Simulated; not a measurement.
# BrS4SrLi2, PBE with spin-orbit coupling: a self-consistent calculation at fixed positions

Program: an electronic-structure code (development build), plane waves with its own PAW datasets. The cell is a crystal's, with a point defect. It was generated, and needn't be a real material.

## Input

Lengths are in Å, energies in eV and positions fractional. Keys for the starting density, mixing and convergence are left out.

```yaml
crystal:
  lattice:
    - [-3.445234, 3.474978, 3.881801]
    - [3.502217, -3.523135, 3.970541]
    - [3.267084, 3.344984, -3.922446]
  atoms:
    - { symbol: Br, position: [0.4969, 0.507609, 0.022263] }
    - { symbol: S, position: [0.144338, 0.532436, 0.99455] }
    - { symbol: S, position: [0.464992, 0.453332, 0.609296] }
    - { symbol: S, position: [0.541172, 0.138232, 0.018249] }
    - { symbol: S, position: [0.873029, 0.846508, 0.381325] }
    - { symbol: Sr, position: [0.996592, 0.018248, 0.006031] }
    - { symbol: Li, position: [0.734898, 0.231466, 0.487366] }
    - { symbol: Li, position: [0.247159, 0.735809, 0.511441] }
kpoints:
  mp_grid: { grid: [4, 4, 4], shift: [0.0, 0.5, 0.0] }
magnetization:
  noncollinear: true
  spin_orbit: true
scf:
  occupations: { method: methfessel_paxton, width: 0.1518 }
hamiltonian:
  pseudopotentials: { kind: paw_fr }
  xc: pbe
total_charge: -1
basis:
  ecutwfc: 420
```

## Result

- Free energy: -10343.2771 eV per cell, -1292.9096 eV per atom (its zero depends on the PAW datasets)
- Energy extrapolated to zero smearing: -10343.2765 eV per cell
- Valence electrons: 48
- k-points at the start of the run: 32
- Spin: spinor wavefunctions, with every site's spin moment under 0.01 μB

Electrons near each atom are the smooth valence density's integral over a sphere (radii in Å: Br 1.40, S 1.32, Sr 1.40, Li 1.40). The spheres may overlap, only waves up to 11 Å⁻¹ are summed, and the values aren't ionic charges.

| Atom | Electrons |
|---|---|
| Br 1 | 6.52 |
| S 2 | 5.43 |
| S 3 | 5.39 |
| S 4 | 5.39 |
| S 5 | 5.44 |
| Sr 6 | 8.01 |
| Li 7 | 2.74 |
| Li 8 | 2.68 |

Long-wave Fourier components of the smooth valence density, as its integral over the cell times exp(-iG·r), in electrons:

| h k l | d, Å | Re | Im |
|---|---|---|---|
| 0 1 -1 | 5.175 | -0.34 | -0.23 |
| 0 1 0 | 5.159 | -1.05 | -0.79 |
| 1 0 0 | 5.116 | -1.02 | -0.10 |
| 1 0 -1 | 5.089 | -1.55 | 0.00 |
| 1 -1 0 | 4.930 | 8.96 | 0.72 |
| 0 0 1 | 4.678 | 9.03 | -1.49 |
| 1 1 -1 | 3.926 | -1.41 | -0.58 |
| 1 -1 1 | 3.406 | 1.87 | 1.07 |
| 1 -1 -1 | 3.381 | 2.76 | 2.24 |
| 0 2 -1 | 3.099 | 11.7 | -9.37 |
| 2 0 -1 | 3.044 | 9.91 | -7.00 |
| 1 1 0 | 3.010 | 10.5 | 8.89 |
| 1 1 -2 | 3.005 | 9.84 | 8.96 |
| 1 -2 1 | 2.907 | 2.19 | -3.80 |

A later search on this cell and these settings reached a state 2.2 meV per atom lower, so the state above isn't the ground state.
